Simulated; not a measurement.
# O2Sm2I2, HSE06: a self-consistent calculation at fixed positions

Program: an electronic-structure code (development build), plane waves with its own PAW datasets. The cell is a known structure type with other elements put in, at an estimated volume. It was generated, and needn't be a real material.

## Input

Lengths are in Å, energies in eV and positions fractional. Keys for the starting density, mixing and convergence are left out.

```yaml
crystal:
  lattice:
    - [4.166379, 0.0, 0.0]
    - [0.0, 4.166379, 0.0]
    - [0.0, 0.0, 9.454831]
  atoms:
    - { symbol: O, position: [0.0, 0.0, 0.0] }
    - { symbol: O, position: [0.5, 0.5, 0.0] }
    - { symbol: Sm, position: [0.0, 0.5, 0.1311], spin: 5.0 }
    - { symbol: Sm, position: [0.5, 0.0, 0.8689], spin: 5.0 }
    - { symbol: I, position: [0.0, 0.5, 0.6699] }
    - { symbol: I, position: [0.5, 0.0, 0.3301] }
kpoints:
  mp_grid: { grid: [3, 3, 1], shift: [0, 0, 0] }
magnetization:
  spin_polarized: true
scf:
  occupations: { method: fermi_dirac }
hamiltonian:
  pseudopotentials: { kind: paw }
  xc: hse06
basis:
  ecutwfc: 420
```

## Result

- Free energy: -32672.9995 eV per cell, -5445.4999 eV per atom (its zero depends on the PAW datasets)
- Energy extrapolated to zero smearing: -32672.9995 eV per cell
- Valence electrons: 78
- Spin: collinear
- Total spin moment of the cell: about 10.0 μB

Electrons near each atom are the smooth valence density's integral over a sphere (radii in Å: O 0.95, Sm 1.40, I 1.40). The spheres may overlap, only waves up to 11 Å⁻¹ are summed, and the values aren't ionic charges. The spin moments are the program's own, from other spheres that don't overlap.

| Atom | Electrons | Spin moment, μB |
|---|---|---|
| O 1 | 5.67 | -0.06 |
| O 2 | 5.67 | -0.06 |
| Sm 3 | 13.43 | 4.94 |
| Sm 4 | 13.43 | 4.94 |
| I 5 | 15.14 | -0.01 |
| I 6 | 15.14 | -0.01 |

Long-wave Fourier components of the smooth valence density, as its integral over the cell times exp(-iG·r), in electrons:

| h k l | d, Å | Re | Im |
|---|---|---|---|
| 0 0 1 | 9.455 | 16.3 | 0.00 |
| 0 0 2 | 4.727 | -5.11 | 0.00 |
| 0 1 1 | 3.813 | 0.00 | -6.12 |
| 0 1 -1 | 3.813 | 0.01 | 6.13 |
| 1 0 1 | 3.813 | 0.01 | 6.13 |
| 1 0 -1 | 3.813 | 0.00 | -6.12 |
| 0 0 3 | 3.152 | 16.4 | 0.00 |
| 0 1 2 | 3.126 | 0.00 | 35.5 |
| 0 1 -2 | 3.126 | 0.00 | -35.5 |
| 1 0 2 | 3.126 | 0.00 | -35.5 |
| 1 0 -2 | 3.126 | 0.00 | 35.5 |
| 1 1 0 | 2.946 | -27.6 | 0.01 |
| 1 -1 0 | 2.946 | -27.6 | 0.00 |
| 1 1 1 | 2.813 | 7.03 | 0.01 |

This state isn't known to be the ground state. A hybrid can settle in a wrong state on a partly filled d or f shell, so these values are doubtful.
